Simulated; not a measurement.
# Ca4O8H8, PBE: a self-consistent calculation at fixed positions

Program: an electronic-structure code (development build), plane waves with its own PAW datasets. The cell is strained, with displaced atoms. It was generated, and needn't be a real material.

## Input

Lengths are in Å, energies in eV and positions fractional. Keys for the starting density, mixing and convergence are left out.

```yaml
crystal:
  lattice:
    - [3.807228, 6.267322, -0.044642]
    - [-3.618977, 6.158635, -0.124325]
    - [0.054422, -0.066628, 4.794743]
  atoms:
    - { symbol: Ca, position: [0.992312, 0.003459, 0.002891] }
    - { symbol: Ca, position: [0.993857, 0.50399, 0.001872] }
    - { symbol: Ca, position: [0.501402, 0.99706, 0.006472] }
    - { symbol: Ca, position: [0.500164, 0.497393, 0.99225] }
    - { symbol: O, position: [0.167804, 0.17158, 0.235482] }
    - { symbol: O, position: [0.165345, 0.668437, 0.243069] }
    - { symbol: O, position: [0.662943, 0.165848, 0.239587] }
    - { symbol: O, position: [0.670026, 0.660724, 0.225147] }
    - { symbol: O, position: [0.334687, 0.324737, 0.77037] }
    - { symbol: O, position: [0.338498, 0.838137, 0.758721] }
    - { symbol: O, position: [0.835559, 0.332391, 0.763249] }
    - { symbol: O, position: [0.831265, 0.830473, 0.759656] }
    - { symbol: H, position: [0.169143, 0.162839, 0.429497] }
    - { symbol: H, position: [0.171292, 0.668059, 0.428153] }
    - { symbol: H, position: [0.669353, 0.165399, 0.419761] }
    - { symbol: H, position: [0.673888, 0.660113, 0.423719] }
    - { symbol: H, position: [0.331701, 0.337724, 0.574011] }
    - { symbol: H, position: [0.338444, 0.825518, 0.574186] }
    - { symbol: H, position: [0.838212, 0.334993, 0.573406] }
    - { symbol: H, position: [0.831738, 0.834004, 0.575758] }
kpoints:
  mp_grid: { grid: [3, 3, 4], shift: [0.0, 0.0, 0.0] }
magnetization:
  spin_polarized: false
scf:
  occupations: { method: tetrahedron }
  lower_state_search: "off"
hamiltonian:
  pseudopotentials: { kind: paw }
  xc: pbe
basis:
  ecutwfc: 420
```

## Result

- Free energy: -11950.5058 eV per cell, -597.5253 eV per atom (its zero depends on the PAW datasets)
- Valence electrons: 96
- k-points at the start of the run: 19
- Spin: not polarised

Electrons near each atom are the smooth valence density's integral over a sphere (radii in Å: Ca 1.40, O 0.95, H 0.66). The spheres may overlap, only waves up to 11 Å⁻¹ are summed, and the values aren't ionic charges.

| Atom | Electrons |
|---|---|
| Ca 1 | 8.51 |
| Ca 2 | 8.56 |
| Ca 3 | 8.58 |
| Ca 4 | 8.53 |
| O 5 | 5.88 |
| O 6 | 5.92 |
| O 7 | 5.96 |
| O 8 | 5.87 |
| O 9 | 5.86 |
| O 10 | 5.92 |
| O 11 | 5.91 |
| O 12 | 5.93 |
| H 13 | 1.15 |
| H 14 | 1.29 |
| H 15 | 1.37 |
| H 16 | 1.10 |
| H 17 | 1.11 |
| H 18 | 1.30 |
| H 19 | 1.22 |
| H 20 | 1.31 |

Long-wave Fourier components of the smooth valence density, as its integral over the cell times exp(-iG·r), in electrons:

| h k l | d, Å | Re | Im |
|---|---|---|---|
| 1 0 0 | 6.458 | -0.22 | 0.90 |
| 0 1 0 | 6.288 | 0.06 | -0.29 |
| 1 1 0 | 6.209 | -0.99 | -0.15 |
| 0 0 1 | 4.793 | 29.0 | -0.14 |
| 0 1 -1 | 3.874 | -0.27 | -0.17 |
| 1 0 1 | 3.858 | -0.49 | 0.47 |
| 1 1 -1 | 3.846 | -1.19 | -0.30 |
| 1 0 -1 | 3.839 | -0.23 | 1.34 |
| 0 1 1 | 3.752 | -0.39 | -0.33 |
| 1 1 1 | 3.744 | 0.05 | -0.23 |
| 1 -1 0 | 3.711 | -0.06 | -0.46 |
| 2 1 0 | 3.663 | 0.00 | 0.27 |
| 1 2 0 | 3.570 | -0.04 | 0.30 |
| 2 0 0 | 3.229 | 2.80 | 1.17 |

This state isn't known to be the ground state.
